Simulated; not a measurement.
# Tl3Pt3, r2SCAN: a self-consistent calculation at fixed positions

Program: an electronic-structure code (development build), plane waves with its own PAW datasets. The cell is strained, with displaced atoms. It was generated, and needn't be a real material.

## Input

Lengths are in Å, energies in eV and positions fractional. Keys for the starting density, mixing and convergence are left out.

```yaml
crystal:
  lattice:
    - [2.79631, 4.861882, 0.002554]
    - [-2.811919, 4.870894, 0.003296]
    - [-0.000614, 0.002796, 4.646626]
  atoms:
    - { symbol: Tl, position: [0.465462, 0.51842, 0.949854] }
    - { symbol: Tl, position: [0.544648, 0.957193, 0.014742] }
    - { symbol: Tl, position: [0.003872, 0.515435, 0.991926] }
    - { symbol: Pt, position: [0.028823, 0.003776, 0.027745] }
    - { symbol: Pt, position: [0.315419, 0.346498, 0.48965] }
    - { symbol: Pt, position: [0.649848, 0.649978, 0.487137] }
kpoints:
  mp_grid: { grid: [4, 4, 4], shift: [0.0, 0.0, 0.0] }
magnetization:
  spin_polarized: false
scf:
  occupations: { method: fermi_dirac, width: 0.0784 }
  lower_state_search: "off"
hamiltonian:
  pseudopotentials: { kind: paw }
  xc: r2scan
basis:
  ecutwfc: 500
```

## Result

- Free energy: -71981.1814 eV per cell, -11996.8636 eV per atom (its zero depends on the PAW datasets)
- Energy extrapolated to zero smearing: -71981.1491 eV per cell
- Valence electrons: 93
- k-points at the start of the run: 36
- Spin: not polarised

Electrons near each atom are the smooth valence density's integral over a sphere (radii in Å: Tl 1.40, Pt 1.40). The spheres may overlap, only waves up to 11 Å⁻¹ are summed, and the values aren't ionic charges.

| Atom | Electrons |
|---|---|
| Tl 1 | 11.67 |
| Tl 2 | 11.61 |
| Tl 3 | 11.66 |
| Pt 4 | 16.97 |
| Pt 5 | 16.93 |
| Pt 6 | 16.97 |

Long-wave Fourier components of the smooth valence density, as its integral over the cell times exp(-iG·r), in electrons:

| h k l | d, Å | Re | Im |
|---|---|---|---|
| 1 1 0 | 4.866 | -7.65 | -2.16 |
| 0 1 0 | 4.866 | -12.4 | 4.22 |
| 1 0 0 | 4.853 | -9.25 | -3.89 |
| 0 0 1 | 4.647 | 13.7 | -2.00 |
| 1 1 1 | 3.363 | 12.5 | 1.92 |
| 0 1 1 | 3.362 | 18.1 | -0.96 |
| 0 1 -1 | 3.359 | 18.1 | 8.02 |
| 1 1 -1 | 3.359 | 14.4 | -0.84 |
| 1 0 1 | 3.357 | 17.0 | -2.88 |
| 1 0 -1 | 3.356 | 16.2 | 1.92 |
| 1 2 0 | 2.812 | 23.6 | -2.67 |
| 2 1 0 | 2.804 | 23.0 | -2.19 |
| 1 -1 0 | 2.804 | 24.6 | 5.35 |
| 2 2 0 | 2.433 | 12.7 | -6.42 |

This state isn't known to be the ground state.
